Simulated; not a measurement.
# Sr3Sb4Li4, PBE: a self-consistent calculation at fixed positions

Program: an electronic-structure code (development build), plane waves with its own PAW datasets. The cell matches entry 7222859 of the Crystallography Open Database, at 1.024 times its volume per atom.

## Input

Lengths are in Å, energies in eV and positions fractional. Keys for the starting density, mixing and convergence are left out.

```yaml
crystal:
  lattice:
    - [0.0, 4.918469, 0.0]
    - [0.0, 0.0, 7.559123]
    - [7.982434, 2.459235, -3.779561]
  atoms:
    - { symbol: Sr, position: [0.5, 0.0, 0.0] }
    - { symbol: Sb, position: [0.0, 0.312, 0.0] }
    - { symbol: Sb, position: [0.0, 0.688, 0.0] }
    - { symbol: Sb, position: [0.288, 0.212, 0.424] }
    - { symbol: Sb, position: [0.712, 0.788, 0.576] }
    - { symbol: Sr, position: [0.369, 0.631, 0.262] }
    - { symbol: Sr, position: [0.631, 0.369, 0.738] }
    - { symbol: Li, position: [0.82, 0.37, 0.36] }
    - { symbol: Li, position: [0.18, 0.01, 0.64] }
    - { symbol: Li, position: [0.82, 0.99, 0.36] }
    - { symbol: Li, position: [0.18, 0.63, 0.64] }
kpoints:
  mp_grid: { grid: [4, 3, 3], shift: [0.0, 0.0, 0.5] }
magnetization:
  spin_polarized: false
scf:
  occupations: { method: fermi_dirac }
  lower_state_search: "off"
hamiltonian:
  pseudopotentials: { kind: paw }
  xc: pbe
basis:
  ecutwfc: 420
```

## Result

- Free energy: -37399.0012 eV per cell, -3399.9092 eV per atom (its zero depends on the PAW datasets)
- Energy extrapolated to zero smearing: -37398.9803 eV per cell
- Valence electrons: 102
- k-points at the start of the run: 14
- Spin: not polarised

Electrons near each atom are the smooth valence density's integral over a sphere (radii in Å: Sr 1.40, Sb 1.40, Li 1.40). The spheres may overlap, only waves up to 11 Å⁻¹ are summed, and the values aren't ionic charges.

| Atom | Electrons |
|---|---|
| Sr 1 | 8.01 |
| Sb 2 | 13.18 |
| Sb 3 | 13.18 |
| Sb 4 | 13.18 |
| Sb 5 | 13.18 |
| Sr 6 | 8.00 |
| Sr 7 | 8.00 |
| Li 8 | 2.63 |
| Li 9 | 2.63 |
| Li 10 | 2.63 |
| Li 11 | 2.63 |

Long-wave Fourier components of the smooth valence density, as its integral over the cell times exp(-iG·r), in electrons:

| h k l | d, Å | Re | Im |
|---|---|---|---|
| 0 0 1 | 7.982 | 3.40 | 0.00 |
| 0 1 0 | 6.832 | -5.13 | 0.00 |
| 0 1 -1 | 6.832 | -5.13 | 0.00 |
| 1 0 0 | 4.700 | 5.78 | 0.00 |
| 1 0 1 | 4.700 | 5.78 | 0.00 |
| 0 1 1 | 4.351 | -10.3 | 0.00 |
| 0 1 -2 | 4.351 | -10.3 | 0.00 |
| 1 1 0 | 4.123 | -21.4 | 0.00 |
| 1 -1 1 | 4.123 | -21.4 | 0.00 |
| 0 0 2 | 3.991 | 26.8 | 0.00 |
| 0 2 -1 | 3.780 | 17.3 | 0.00 |
| 1 -1 2 | 3.663 | 2.16 | 0.00 |
| 1 1 -1 | 3.663 | 2.16 | 0.00 |
| 1 -1 0 | 3.663 | 2.16 | 0.00 |

This state isn't known to be the ground state.
